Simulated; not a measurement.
# Se4Cu2W2, a composed functional: a self-consistent calculation at fixed positions

Program: an electronic-structure code (development build), plane waves with its own PAW datasets. The cell is a known structure type with other elements put in, then strained and with its atoms displaced. It was generated, and needn't be a real material.

## Input

Lengths are in Å, energies in eV and positions fractional. Keys for the starting density, mixing and convergence are left out.

```yaml
crystal:
  lattice:
    - [-0.072118, 5.635177, 0.044912]
    - [5.60054, -0.072118, -0.007945]
    - [2.771935, 2.737865, -5.517948]
  atoms:
    - { symbol: Se, position: [0.373454, 0.387393, 0.743085] }
    - { symbol: Se, position: [0.61233, 0.116604, 0.2518] }
    - { symbol: Se, position: [0.891083, 0.848156, 0.750719] }
    - { symbol: Se, position: [0.115335, 0.616578, 0.272191] }
    - { symbol: Cu, position: [0.001292, 0.002319, 0.004104] }
    - { symbol: Cu, position: [0.745528, 0.246234, 0.51888] }
    - { symbol: W, position: [0.487568, 0.521204, 0.999641] }
    - { symbol: W, position: [0.245265, 0.7529, 0.507579] }
kpoints:
  mp_grid: { grid: [4, 4, 3], shift: [0.0, 0.0, 0.0] }
magnetization:
  spin_polarized: false
scf:
  occupations: { method: fermi_dirac }
  lower_state_search: "off"
hamiltonian:
  pseudopotentials: { kind: paw }
  xc: { exchange: rpbe, correlation: lda }
basis:
  ecutwfc: 420
```

## Result

- Free energy: -56343.0431 eV per cell, -7042.8804 eV per atom (its zero depends on the PAW datasets)
- Energy extrapolated to zero smearing: -56342.9242 eV per cell
- Valence electrons: 130
- k-points at the start of the run: 26
- Spin: not polarised

Electrons near each atom are the smooth valence density's integral over a sphere (radii in Å: Se 1.40, Cu 1.40, W 1.40). The spheres may overlap, only waves up to 11 Å⁻¹ are summed, and the values aren't ionic charges.

| Atom | Electrons |
|---|---|
| Se 1 | 15.44 |
| Se 2 | 15.36 |
| Se 3 | 15.55 |
| Se 4 | 15.46 |
| Cu 5 | 18.49 |
| Cu 6 | 18.49 |
| W 7 | 12.55 |
| W 8 | 12.83 |

Long-wave Fourier components of the smooth valence density, as its integral over the cell times exp(-iG·r), in electrons:

| h k l | d, Å | Re | Im |
|---|---|---|---|
| 0 0 1 | 5.536 | -2.55 | 2.29 |
| 1 0 0 | 5.053 | 6.91 | 3.86 |
| 0 1 1 | 5.002 | 6.60 | 3.54 |
| 0 1 0 | 4.992 | 4.41 | -2.73 |
| 1 0 1 | 4.989 | 5.05 | -4.64 |
| 1 -1 0 | 4.023 | -0.73 | -1.16 |
| 1 1 1 | 3.921 | -0.06 | 0.85 |
| 1 -1 -1 | 3.275 | 45.7 | -40.8 |
| 1 -1 1 | 3.234 | 48.7 | 44.8 |
| 1 1 0 | 3.214 | 43.1 | 45.5 |
| 1 1 2 | 3.186 | 45.6 | -50.0 |
| 1 0 -1 | 3.110 | 7.23 | -7.03 |
| 0 1 2 | 3.085 | 4.03 | -9.78 |
| 0 1 -1 | 3.078 | 8.77 | 9.69 |

This state isn't known to be the ground state.
